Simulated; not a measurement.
# Ba4Sb4Zn2, r2SCAN: a self-consistent calculation at fixed positions

Program: an electronic-structure code (development build), plane waves with its own PAW datasets. The cell is strained, with displaced atoms. It was generated, and needn't be a real material.

## Input

Lengths are in Å, energies in eV and positions fractional. Keys for the starting density, mixing and convergence are left out.

```yaml
crystal:
  lattice:
    - [0.012026, -0.014744, 7.050967]
    - [7.053759, -3.570602, 3.545312]
    - [7.07748, 3.640848, -3.520892]
  atoms:
    - { symbol: Ba, position: [0.28552, 0.069909, 0.660681] }
    - { symbol: Ba, position: [0.726515, 0.937737, 0.349889] }
    - { symbol: Ba, position: [0.213386, 0.65819, 0.060267] }
    - { symbol: Ba, position: [0.808598, 0.329224, 0.919669] }
    - { symbol: Sb, position: [0.239802, 0.856807, 0.368157] }
    - { symbol: Sb, position: [0.733084, 0.166215, 0.614177] }
    - { symbol: Sb, position: [0.184315, 0.410456, 0.787109] }
    - { symbol: Sb, position: [0.771868, 0.595768, 0.156007] }
    - { symbol: Zn, position: [0.273076, 0.517573, 0.495679] }
    - { symbol: Zn, position: [0.764444, 0.494382, 0.503439] }
kpoints:
  mp_grid: { grid: [4, 3, 3], shift: [0.0, 0.0, 0.0] }
magnetization:
  spin_polarized: false
scf:
  occupations: { method: fermi_dirac }
  lower_state_search: "off"
hamiltonian:
  pseudopotentials: { kind: paw }
  xc: r2scan
basis:
  ecutwfc: 500
```

## Result

- Free energy: -56515.7567 eV per cell, -5651.5757 eV per atom (its zero depends on the PAW datasets)
- Energy extrapolated to zero smearing: -56515.7522 eV per cell
- Valence electrons: 124
- k-points at the start of the run: 19
- Spin: not polarised

Electrons near each atom are the smooth valence density's integral over a sphere (radii in Å: Ba 1.40, Sb 1.40, Zn 1.40). The spheres may overlap, only waves up to 11 Å⁻¹ are summed, and the values aren't ionic charges.

| Atom | Electrons |
|---|---|
| Ba 1 | 7.37 |
| Ba 2 | 7.35 |
| Ba 3 | 7.34 |
| Ba 4 | 7.38 |
| Sb 5 | 13.24 |
| Sb 6 | 13.22 |
| Sb 7 | 13.26 |
| Sb 8 | 13.16 |
| Zn 9 | 11.17 |
| Zn 10 | 11.21 |

Long-wave Fourier components of the smooth valence density, as its integral over the cell times exp(-iG·r), in electrons:

| h k l | d, Å | Re | Im |
|---|---|---|---|
| 0 1 1 | 7.065 | 27.2 | -0.05 |
| 0 0 1 | 6.439 | -25.2 | 1.89 |
| 0 1 0 | 6.387 | -22.9 | -0.44 |
| 1 1 0 | 6.318 | 5.41 | -2.26 |
| 1 0 -1 | 6.300 | -1.12 | 0.05 |
| 1 1 -1 | 5.047 | -0.62 | -0.08 |
| 1 0 0 | 5.026 | 6.99 | 0.80 |
| 1 0 -2 | 4.116 | -23.2 | 3.49 |
| 1 1 1 | 4.114 | -22.4 | -7.91 |
| 1 2 0 | 4.098 | 20.3 | 2.24 |
| 1 -1 -1 | 4.077 | 24.2 | 3.33 |
| 0 1 2 | 3.959 | -20.4 | 8.24 |
| 0 2 1 | 3.923 | -19.3 | -3.80 |
| 1 2 1 | 3.923 | 5.29 | 0.91 |

This state isn't known to be the ground state.
